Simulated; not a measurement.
# La2S2F2, r2SCAN: a self-consistent calculation at fixed positions

Program: an electronic-structure code (development build), plane waves with its own PAW datasets. The cell matches entry 1521890 of the Crystallography Open Database, at 1.033 times its volume per atom.

## Input

Lengths are in Å, energies in eV and positions fractional. Keys for the starting density, mixing and convergence are left out.

```yaml
crystal:
  lattice:
    - [4.087522, 0.0, 0.0]
    - [0.0, 4.087522, 0.0]
    - [0.0, 0.0, 7.079829]
  atoms:
    - { symbol: La, position: [0.25, 0.25, 0.23005] }
    - { symbol: La, position: [0.75, 0.75, 0.76995] }
    - { symbol: S, position: [0.25, 0.25, 0.6504] }
    - { symbol: S, position: [0.75, 0.75, 0.3496] }
    - { symbol: F, position: [0.75, 0.25, 0.0] }
    - { symbol: F, position: [0.25, 0.75, 0.0] }
kpoints:
  mp_grid: { grid: [5, 5, 3], shift: [0.5, 0.5, 0.5] }
magnetization:
  spin_polarized: false
scf:
  occupations: { method: fermi_dirac }
  lower_state_search: "off"
hamiltonian:
  pseudopotentials: { kind: paw }
  xc: r2scan
basis:
  ecutwfc: 500
```

## Result

- Free energy: -15975.4142 eV per cell, -2662.5690 eV per atom (its zero depends on the PAW datasets)
- Energy extrapolated to zero smearing: -15975.4142 eV per cell
- Valence electrons: 48
- k-points at the start of the run: 12
- Spin: not polarised

Electrons near each atom are the smooth valence density's integral over a sphere (radii in Å: La 1.40, S 1.32, F 0.96). The spheres may overlap, only waves up to 11 Å⁻¹ are summed, and the values aren't ionic charges.

| Atom | Electrons |
|---|---|
| La 1 | 8.05 |
| La 2 | 8.05 |
| S 3 | 5.41 |
| S 4 | 5.41 |
| F 5 | 6.74 |
| F 6 | 6.74 |

Long-wave Fourier components of the smooth valence density, as its integral over the cell times exp(-iG·r), in electrons:

| h k l | d, Å | Re | Im |
|---|---|---|---|
| 0 0 1 | 7.080 | 9.40 | 0.00 |
| 0 0 2 | 3.540 | -0.16 | 0.00 |
| 0 1 1 | 3.540 | -4.41 | 0.00 |
| 0 1 -1 | 3.540 | 4.41 | 0.00 |
| 1 0 1 | 3.540 | -4.41 | 0.00 |
| 1 0 -1 | 3.540 | 4.41 | 0.00 |
| 1 1 0 | 2.890 | -1.71 | 0.00 |
| 1 -1 0 | 2.890 | 1.71 | 0.00 |
| 0 1 2 | 2.676 | -5.64 | 0.00 |
| 0 1 -2 | 2.676 | 5.64 | 0.00 |
| 1 0 2 | 2.676 | -5.64 | 0.00 |
| 1 0 -2 | 2.676 | 5.64 | 0.00 |
| 1 1 1 | 2.676 | 12.0 | 0.00 |
| 1 1 -1 | 2.676 | 12.0 | 0.00 |

This state isn't known to be the ground state.
